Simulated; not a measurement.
# I6Rb2Pt, PBE: a self-consistent calculation at fixed positions

Program: an electronic-structure code (development build), plane waves with its own PAW datasets. The cell is a slab in vacuum. It was generated, and needn't be a real material.

## Input

Lengths are in Å, energies in eV and positions fractional. Keys for the starting density, mixing and convergence are left out.

```yaml
crystal:
  lattice:
    - [7.637147, 0.0, 0.0]
    - [3.9746, -7.032934, 0.0]
    - [0.0, 0.0, 19.659619]
  atoms:
    - { symbol: I, position: [0.492046, 0.535409, 0.296367] }
    - { symbol: I, position: [0.332786, 0.890982, 0.127957] }
    - { symbol: I, position: [0.874491, 0.892714, 0.104817] }
    - { symbol: I, position: [0.040889, 0.558054, 0.301174] }
    - { symbol: I, position: [0.872048, 0.361784, 0.128404] }
    - { symbol: I, position: [0.497172, 0.059387, 0.303706] }
    - { symbol: Rb, position: [0.367089, 0.375124, 0.117302] }
    - { symbol: Rb, position: [0.004272, 0.063996, 0.293827] }
    - { symbol: Pt, position: [0.055974, 0.008279, 0.044665] }
kpoints:
  mp_grid: { grid: [3, 3, 1], shift: [0.5, 0.5, 0.0] }
magnetization:
  spin_polarized: false
scf:
  occupations: { method: fermi_dirac }
  lower_state_search: "off"
hamiltonian:
  pseudopotentials: { kind: paw }
  xc: pbe
basis:
  ecutwfc: 420
```

## Result

- Free energy: -64137.6954 eV per cell, -7126.4106 eV per atom (its zero depends on the PAW datasets)
- Energy extrapolated to zero smearing: -64137.5511 eV per cell
- Valence electrons: 138
- k-points at the start of the run: 5
- Spin: not polarised

Electrons near each atom are the smooth valence density's integral over a sphere (radii in Å: I 1.40, Rb 1.40, Pt 1.40). The spheres may overlap, only waves up to 11 Å⁻¹ are summed, and the values aren't ionic charges.

| Atom | Electrons |
|---|---|
| I 1 | 14.97 |
| I 2 | 15.11 |
| I 3 | 15.22 |
| I 4 | 14.95 |
| I 5 | 15.03 |
| I 6 | 15.00 |
| Rb 7 | 7.43 |
| Rb 8 | 7.43 |
| Pt 9 | 17.06 |

Long-wave Fourier components of the smooth valence density, as the integral over the cell of the density times exp(-iG·r), in electrons:

| h k l | d, Å | Re | Im |
|---|---|---|---|
| 0 0 1 | 19.660 | 41.9 | -102 |
| 0 0 2 | 9.830 | -27.9 | -32.0 |
| 0 1 0 | 7.033 | 16.6 | 1.81 |
| 1 1 0 | 6.774 | 15.1 | -5.53 |
| 1 0 0 | 6.649 | 15.4 | -7.40 |
| 0 1 1 | 6.622 | 25.3 | -0.33 |
| 0 1 -1 | 6.622 | 23.5 | 3.24 |
| 0 0 3 | 6.553 | 19.9 | -20.4 |
| 1 1 1 | 6.404 | 19.1 | -15.7 |
| 1 1 -1 | 6.404 | 21.7 | -9.23 |
| 1 0 1 | 6.298 | 19.0 | -2.34 |
| 1 0 -1 | 6.298 | 28.8 | 0.91 |
| 0 1 2 | 5.720 | 23.3 | -19.2 |
| 0 1 -2 | 5.720 | 20.7 | 21.3 |

This state isn't known to be the ground state.
